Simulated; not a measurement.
# W2Al2B2, r2SCAN with spin-orbit coupling: a self-consistent calculation at fixed positions

Program: an electronic-structure code (development build), plane waves with its own PAW datasets. The cell is strained, with displaced atoms. It was generated, and needn't be a real material.

## Input

Lengths are in Å, energies in eV and positions fractional. Keys for the starting density, mixing and convergence are left out.

```yaml
crystal:
  lattice:
    - [3.104561, -0.105958, 0.069828]
    - [1.78239, -7.362775, 0.175135]
    - [-0.067656, 0.062558, -3.11344]
  atoms:
    - { symbol: W, position: [0.901311, 0.18865, 0.758267] }
    - { symbol: W, position: [0.080555, 0.82646, 0.25272] }
    - { symbol: Al, position: [0.300156, 0.400206, 0.236415] }
    - { symbol: Al, position: [0.699502, 0.601498, 0.749291] }
    - { symbol: B, position: [0.459195, 0.073886, 0.253553] }
    - { symbol: B, position: [0.550461, 0.922029, 0.755857] }
kpoints:
  mp_grid: { grid: [6, 3, 6], shift: [0.0, 0.0, 0.5] }
magnetization:
  noncollinear: true
  spin_orbit: true
scf:
  occupations: { method: fermi_dirac }
hamiltonian:
  pseudopotentials: { kind: paw_fr }
  xc: r2scan
basis:
  ecutwfc: 500
```

## Result

- Free energy: -22141.0806 eV per cell, -3690.1801 eV per atom (its zero depends on the PAW datasets)
- Energy extrapolated to zero smearing: -22141.0646 eV per cell
- Valence electrons: 40
- k-points at the start of the run: 54
- Spin: spinor wavefunctions, with every site's spin moment under 0.01 μB

Electrons near each atom are the smooth valence density's integral over a sphere (radii in Å: W 1.40, Al 1.40, B 1.15). The spheres may overlap, only waves up to 11 Å⁻¹ are summed, and the values aren't ionic charges.

| Atom | Electrons |
|---|---|
| W 1 | 12.74 |
| W 2 | 12.81 |
| Al 3 | 2.59 |
| Al 4 | 2.52 |
| B 5 | 3.25 |
| B 6 | 3.27 |

Long-wave Fourier components of the smooth valence density, as its integral over the cell times exp(-iG·r), in electrons:

| h k l | d, Å | Re | Im |
|---|---|---|---|
| 0 1 0 | 7.294 | 11.3 | -0.42 |
| 0 2 0 | 3.647 | -8.97 | 1.17 |
| 0 0 1 | 3.110 | 0.37 | -0.02 |
| 1 1 0 | 3.070 | 9.57 | 0.19 |
| 1 0 0 | 2.991 | 9.45 | 0.80 |
| 0 1 -1 | 2.900 | -11.1 | 0.19 |
| 0 1 1 | 2.823 | 10.8 | -1.05 |
| 1 2 0 | 2.692 | -3.23 | 0.08 |
| 1 -1 0 | 2.540 | -2.68 | -0.10 |
| 0 3 0 | 2.431 | -10.2 | 1.52 |
| 0 2 -1 | 2.411 | -7.04 | 0.62 |
| 0 2 1 | 2.324 | 6.28 | -0.98 |
| 1 1 -1 | 2.241 | -5.41 | -0.23 |
| 1 3 0 | 2.195 | -9.32 | 0.75 |

This state isn't known to be the ground state.
